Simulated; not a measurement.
# Hg3Pd6I12, RPBE: a self-consistent calculation at fixed positions

Program: an electronic-structure code (development build), plane waves with its own PAW datasets. The cell is a slab in vacuum. It was generated, and needn't be a real material.

## Input

Lengths are in Å, energies in eV and positions fractional. Keys for the starting density, mixing and convergence are left out.

```yaml
crystal:
  lattice:
    - [6.071793, 0.0, 0.0]
    - [-0.096019, 6.33749, 0.0]
    - [0.0, 0.0, 33.94959633]
  atoms:
    - { symbol: Hg, position: [0.011554, 0.965134, 0.25037117] }
    - { symbol: Hg, position: [0.981139, 0.99311, 0.43840592] }
    - { symbol: Hg, position: [0.03879, 0.92135, 0.61269119] }
    - { symbol: Pd, position: [0.9585, 0.40574, 0.34551338] }
    - { symbol: Pd, position: [0.993775, 0.45173, 0.52699984] }
    - { symbol: Pd, position: [0.953347, 0.429914, 0.70259644] }
    - { symbol: Pd, position: [0.470656, 0.024108, 0.33640416] }
    - { symbol: Pd, position: [0.493371, 0.965768, 0.5293545] }
    - { symbol: Pd, position: [0.408661, 0.921444, 0.7020697] }
    - { symbol: I, position: [0.298451, 0.295154, 0.29805462] }
    - { symbol: I, position: [0.261649, 0.245344, 0.46671984] }
    - { symbol: I, position: [0.268489, 0.215744, 0.64931687] }
    - { symbol: I, position: [0.255465, 0.677973, 0.38313359] }
    - { symbol: I, position: [0.276205, 0.668725, 0.56559525] }
    - { symbol: I, position: [0.244032, 0.609812, 0.74811493] }
    - { symbol: I, position: [0.738635, 0.690843, 0.28760369] }
    - { symbol: I, position: [0.692729, 0.708409, 0.47128366] }
    - { symbol: I, position: [0.703042, 0.679047, 0.65527304] }
    - { symbol: I, position: [0.709272, 0.245662, 0.39167464] }
    - { symbol: I, position: [0.698113, 0.181613, 0.5655842] }
    - { symbol: I, position: [0.690341, 0.164996, 0.74962884] }
kpoints:
  mp_grid: { grid: [3, 3, 1], shift: [0.0, 0.0, 0.0] }
magnetization:
  spin_polarized: false
scf:
  occupations: { method: fermi_dirac, width: 0.0627 }
  lower_state_search: "off"
hamiltonian:
  pseudopotentials: { kind: paw }
  xc: rpbe
efield:
  axis: 3
  dipole_correction: true
basis:
  ecutwfc: 420
```

## Result

- Free energy: -173629.7215 eV per cell, -8268.0820 eV per atom (its zero depends on the PAW datasets)
- Energy extrapolated to zero smearing: -173629.5836 eV per cell
- Valence electrons: 372
- k-points at the start of the run: 5
- Spin: not polarised

Electrons near each atom are the smooth valence density's integral over a sphere (radii in Å: Hg 1.40, Pd 1.40, I 1.40). The spheres may overlap, only waves up to 11 Å⁻¹ are summed, and the values aren't ionic charges.

| Atom | Electrons |
|---|---|
| Hg 1 | 18.50 |
| Hg 2 | 18.65 |
| Hg 3 | 18.60 |
| Pd 4 | 17.29 |
| Pd 5 | 17.13 |
| Pd 6 | 17.10 |
| Pd 7 | 17.21 |
| Pd 8 | 17.55 |
| Pd 9 | 17.08 |
| I 10 | 15.15 |
| I 11 | 15.14 |
| I 12 | 15.10 |
| I 13 | 15.03 |
| I 14 | 15.17 |
| I 15 | 15.07 |
| I 16 | 15.05 |
| I 17 | 15.08 |
| I 18 | 15.06 |
| I 19 | 15.20 |
| I 20 | 15.34 |
| I 21 | 15.02 |

Long-wave Fourier components of the smooth valence density, as its integral over the cell times exp(-iG·r), in electrons:

| h k l | d, Å | Re | Im |
|---|---|---|---|
| 0 0 1 | 33.950 | -217 | 9.86 |
| 0 0 2 | 16.975 | -27.8 | 0.69 |
| 0 0 3 | 11.316 | 68.7 | -7.37 |
| 0 0 4 | 8.487 | 29.5 | -9.57 |
| 0 0 5 | 6.790 | -47.2 | 24.1 |
| 0 1 0 | 6.338 | 25.9 | -6.39 |
| 0 1 1 | 6.230 | -24.2 | -4.80 |
| 0 1 -1 | 6.230 | -7.76 | 14.5 |
| 1 0 0 | 6.071 | 19.8 | -9.09 |
| 1 0 1 | 5.976 | -1.72 | -9.68 |
| 1 0 -1 | 5.976 | -17.1 | 18.7 |
| 0 1 2 | 5.937 | 25.0 | -9.34 |
| 0 1 -2 | 5.937 | -15.8 | 10.0 |
| 1 0 2 | 5.716 | -9.57 | 1.28 |

This state isn't known to be the ground state.
